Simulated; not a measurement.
# Fe2In4S8, LDA: a self-consistent calculation at fixed positions

Program: an electronic-structure code (development build), plane waves with its own PAW datasets. The cell matches entry 9012326 of the Crystallography Open Database, at 1.041 times its volume per atom.

## Input

Lengths are in Å, energies in eV and positions fractional. Keys for the starting density, mixing and convergence are left out.

```yaml
crystal:
  lattice:
    - [0.0, 5.36975045, 5.36975045]
    - [5.36975045, 0.0, 5.36975045]
    - [5.36975045, 5.36975045, 0.0]
  atoms:
    - { symbol: Fe, position: [0.0, 0.0, 0.0] }
    - { symbol: Fe, position: [0.25, 0.25, 0.25] }
    - { symbol: In, position: [0.625, 0.625, 0.625] }
    - { symbol: In, position: [0.125, 0.625, 0.625] }
    - { symbol: In, position: [0.625, 0.625, 0.125] }
    - { symbol: In, position: [0.625, 0.125, 0.625] }
    - { symbol: S, position: [0.384, 0.384, 0.384] }
    - { symbol: S, position: [0.402, 0.866, 0.866] }
    - { symbol: S, position: [0.384, 0.384, 0.848] }
    - { symbol: S, position: [0.866, 0.402, 0.866] }
    - { symbol: S, position: [0.848, 0.384, 0.384] }
    - { symbol: S, position: [0.866, 0.866, 0.866] }
    - { symbol: S, position: [0.384, 0.848, 0.384] }
    - { symbol: S, position: [0.866, 0.866, 0.402] }
kpoints:
  mp_grid: { grid: [3, 3, 3], shift: [0.0, 0.0, 0.0] }
magnetization:
  spin_polarized: false
scf:
  occupations: { method: fermi_dirac, width: 0.0266 }
  lower_state_search: "off"
hamiltonian:
  pseudopotentials: { kind: paw }
  xc: lda
basis:
  ecutwfc: 420
```

## Result

- Free energy: -37626.4213 eV per cell, -2687.6015 eV per atom (its zero depends on the PAW datasets)
- Energy extrapolated to zero smearing: -37626.3960 eV per cell
- Valence electrons: 132
- k-points at the start of the run: 4
- Spin: not polarised

Electrons near each atom are the smooth valence density's integral over a sphere (radii in Å: Fe 1.40, In 1.40, S 1.32). The spheres may overlap, only waves up to 11 Å⁻¹ are summed, and the values aren't ionic charges.

| Atom | Electrons |
|---|---|
| Fe 1 | 15.18 |
| Fe 2 | 15.18 |
| In 3 | 11.54 |
| In 4 | 11.54 |
| In 5 | 11.54 |
| In 6 | 11.54 |
| S 7 | 5.29 |
| S 8 | 5.29 |
| S 9 | 5.29 |
| S 10 | 5.29 |
| S 11 | 5.29 |
| S 12 | 5.29 |
| S 13 | 5.29 |
| S 14 | 5.29 |

Long-wave Fourier components of the smooth valence density, as its integral over the cell times exp(-iG·r), in electrons:

| h k l | d, Å | Re | Im |
|---|---|---|---|
| 0 0 1 | 6.200 | -3.49 | 3.49 |
| 0 1 0 | 6.200 | -3.49 | 3.49 |
| 1 0 0 | 6.200 | -3.49 | 3.49 |
| 1 1 1 | 6.200 | -3.49 | -3.49 |
| 0 1 -1 | 3.797 | 25.7 | 0.00 |
| 1 0 -1 | 3.797 | 25.7 | 0.00 |
| 1 1 2 | 3.797 | 25.7 | 0.00 |
| 1 -1 0 | 3.797 | 25.7 | 0.00 |
| 1 2 1 | 3.797 | 25.7 | 0.00 |
| 2 1 1 | 3.797 | 25.7 | 0.00 |
| 0 1 2 | 3.238 | 22.7 | 22.7 |
| 0 2 1 | 3.238 | 22.7 | 22.7 |
| 1 0 2 | 3.238 | 22.7 | 22.7 |
| 1 1 -1 | 3.238 | 22.7 | -22.7 |

This state isn't known to be the ground state.
